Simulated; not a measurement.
# Nb4Se4I4O8P2H4Rb2, a composed functional: a self-consistent calculation at fixed positions

Program: an electronic-structure code (development build), plane waves with its own PAW datasets. The cell is a stack of two films. It was generated, and needn't be a real material.

## Input

Lengths are in Å, energies in eV and positions fractional. Keys for the starting density, mixing and convergence are left out.

```yaml
crystal:
  lattice:
    - [10.679635, 0.032614, 0.219586]
    - [-0.129317, -7.265121, -0.207922]
    - [0.160083, 0.226778, 7.283113]
  atoms:
    - { symbol: Nb, position: [0.48666, 0.058885, 0.108557] }
    - { symbol: Nb, position: [0.68693, 0.240973, 0.312743] }
    - { symbol: Nb, position: [0.185809, 0.738064, 0.439066] }
    - { symbol: Nb, position: [0.495871, 0.441095, 0.09963] }
    - { symbol: Se, position: [0.717376, 0.491885, 0.10273] }
    - { symbol: Se, position: [0.965526, 0.754883, 0.382555] }
    - { symbol: Se, position: [0.462166, 0.25949, 0.37139] }
    - { symbol: Se, position: [0.704926, 0.998116, 0.103048] }
    - { symbol: I, position: [0.214984, 0.508696, 0.098952] }
    - { symbol: I, position: [0.456652, 0.744566, 0.365147] }
    - { symbol: I, position: [0.959449, 0.252996, 0.382048] }
    - { symbol: I, position: [0.217307, 0.001327, 0.113735] }
    - { symbol: O, position: [0.206052, 0.197842, 0.891742] }
    - { symbol: O, position: [0.350198, 0.897351, 0.920424] }
    - { symbol: O, position: [0.616535, 0.039824, 0.759587] }
    - { symbol: O, position: [0.694, 0.715174, 0.901046] }
    - { symbol: P, position: [0.204651, 0.946856, 0.85565] }
    - { symbol: P, position: [0.57909, 0.782655, 0.770154] }
    - { symbol: H, position: [0.205972, 0.298903, 0.794094] }
    - { symbol: H, position: [0.849583, 0.13736, 0.664676] }
    - { symbol: H, position: [0.541257, 0.127159, 0.795663] }
    - { symbol: H, position: [0.765723, 0.646181, 0.84648] }
    - { symbol: Rb, position: [0.966273, 0.644772, 0.689705] }
    - { symbol: Rb, position: [0.342419, 0.463933, 0.590235] }
    - { symbol: O, position: [0.609845, 0.192768, 0.588076] }
    - { symbol: O, position: [0.195742, 0.917435, 0.69523] }
    - { symbol: O, position: [0.604891, 0.672336, 0.618365] }
    - { symbol: O, position: [0.453409, 0.744477, 0.839365] }
kpoints:
  mp_grid: { grid: [2, 3, 3], shift: [0.0, 0.5, 0.5] }
magnetization:
  spin_polarized: false
scf:
  occupations: { method: fermi_dirac }
  lower_state_search: "off"
hamiltonian:
  pseudopotentials: { kind: paw }
  xc: { exchange: r2scan, correlation: pbesol }
basis:
  ecutwfc: 500
```

## Result

- Free energy: -83056.8175 eV per cell, -2966.3149 eV per atom (its zero depends on the PAW datasets)
- Energy extrapolated to zero smearing: -83056.6186 eV per cell
- Valence electrons: 264
- k-points at the start of the run: 10
- Spin: not polarised

Electrons near each atom are the smooth valence density's integral over a sphere (radii in Å: Nb 1.40, Se 1.40, I 1.40, O 0.95, P 1.39, H 0.66, Rb 1.40). The spheres may overlap, only waves up to 11 Å⁻¹ are summed, and the values aren't ionic charges.

| Atom | Electrons |
|---|---|
| Nb 1 | 11.55 |
| Nb 2 | 11.59 |
| Nb 3 | 11.29 |
| Nb 4 | 11.38 |
| Se 5 | 15.33 |
| Se 6 | 15.21 |
| Se 7 | 15.68 |
| Se 8 | 15.43 |
| I 9 | 15.18 |
| I 10 | 15.26 |
| I 11 | 15.06 |
| I 12 | 15.82 |
| O 13 | 5.89 |
| O 14 | 5.89 |
| O 15 | 5.74 |
| O 16 | 6.01 |
| P 17 | 10.01 |
| P 18 | 9.65 |
| H 19 | 0.87 |
| H 20 | 0.47 |
| H 21 | 0.87 |
| H 22 | 1.02 |
| Rb 23 | 7.68 |
| Rb 24 | 7.73 |
| O 25 | 5.53 |
| O 26 | 6.39 |
| O 27 | 6.15 |
| O 28 | 6.06 |

Long-wave Fourier components of the smooth valence density, as its integral over the cell times exp(-iG·r), in electrons:

| h k l | d, Å | Re | Im |
|---|---|---|---|
| 1 0 0 | 10.670 | -44.9 | -10.5 |
| 0 0 1 | 7.269 | 8.88 | -54.4 |
| 0 1 0 | 7.255 | 6.40 | 10.2 |
| 1 0 1 | 6.127 | -15.6 | 3.50 |
| 1 -1 0 | 6.053 | -20.1 | -15.8 |
| 1 1 0 | 5.947 | 11.8 | 6.49 |
| 1 0 -1 | 5.895 | -27.0 | -6.96 |
| 2 0 0 | 5.335 | -0.39 | -24.2 |
| 0 1 -1 | 5.294 | 36.1 | -11.5 |
| 0 1 1 | 4.989 | -12.3 | 2.46 |
| 1 -1 1 | 4.828 | 2.29 | 11.5 |
| 1 1 -1 | 4.662 | -37.6 | -0.37 |
| 1 1 1 | 4.547 | -5.27 | -38.8 |
| 1 -1 -1 | 4.493 | 19.8 | -12.1 |

This state isn't known to be the ground state.
